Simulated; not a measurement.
# Zr4Cu2, PBE0: a self-consistent calculation at fixed positions

Program: an electronic-structure code (development build), plane waves with its own PAW datasets. The cell is a crystal's, with a point defect. It was generated, and needn't be a real material.

## Input

Lengths are in Å, energies in eV and positions fractional. Keys for the starting density, mixing and convergence are left out.

```yaml
crystal:
  lattice:
    - [0.002756, 0.000486, 3.562565]
    - [5.694607, -4.038531, 1.785128]
    - [3.633036, 4.040467, -1.777927]
  atoms:
    - { symbol: Zr, position: [0.268594, 0.864584, 0.342352] }
    - { symbol: Zr, position: [0.702249, 0.171418, 0.6199] }
    - { symbol: Zr, position: [0.260162, 0.557933, 0.837942] }
    - { symbol: Cu, position: [0.917806, 0.416436, 0.218079] }
    - { symbol: Zr, position: [0.47652, 0.883416, 0.855931] }
    - { symbol: Cu, position: [0.440586, 0.15709, 0.081886] }
kpoints:
  mp_grid: { grid: [4, 2, 2], shift: [0, 0, 0] }
magnetization:
  spin_polarized: false
scf:
  occupations: { method: fermi_dirac }
hamiltonian:
  pseudopotentials: { kind: paw }
  xc: pbe0
basis:
  ecutwfc: 420
```

## Result

The hybrid ran on the mesh above. Its free energy and density were then corrected to a 6×3×4 mesh, by adding the change that a PBE run showed between the two meshes.

- Free energy: -29988.2506 eV per cell, -4998.0418 eV per atom (its zero depends on the PAW datasets)
- Valence electrons: 86
- k-points at the start of the run: 12
- Spin: not polarised

Electrons near each atom are the smooth valence density's integral over a sphere (radii in Å: Zr 1.40, Cu 1.40). The spheres may overlap, only waves up to 11 Å⁻¹ are summed, and the values aren't ionic charges.

| Atom | Electrons |
|---|---|
| Zr 1 | 9.83 |
| Zr 2 | 9.89 |
| Zr 3 | 9.93 |
| Cu 4 | 18.36 |
| Zr 5 | 10.38 |
| Cu 6 | 18.71 |

Long-wave Fourier components of the smooth valence density, as its integral over the cell times exp(-iG·r), in electrons:

| h k l | d, Å | Re | Im |
|---|---|---|---|
| 0 1 0 | 6.934 | 4.12 | -14.8 |
| 0 0 1 | 5.399 | 17.4 | -11.6 |
| 0 1 1 | 4.520 | -12.9 | -0.68 |
| 0 1 -1 | 4.040 | 10.9 | -13.1 |
| 0 2 0 | 3.467 | 2.93 | 2.51 |
| 1 1 0 | 3.316 | -12.9 | -3.89 |
| 1 0 -1 | 3.313 | -13.5 | 3.86 |
| 1 0 0 | 3.260 | -10.3 | -5.58 |
| 1 1 -1 | 3.259 | -2.49 | -7.80 |
| 0 2 1 | 3.083 | 14.8 | -9.00 |
| 1 2 0 | 2.780 | 7.25 | 17.9 |
| 1 -1 -1 | 2.776 | 13.6 | -17.1 |
| 0 2 -1 | 2.775 | -10.5 | -5.24 |
| 0 0 2 | 2.699 | -10.7 | -8.28 |

This state isn't known to be the ground state.
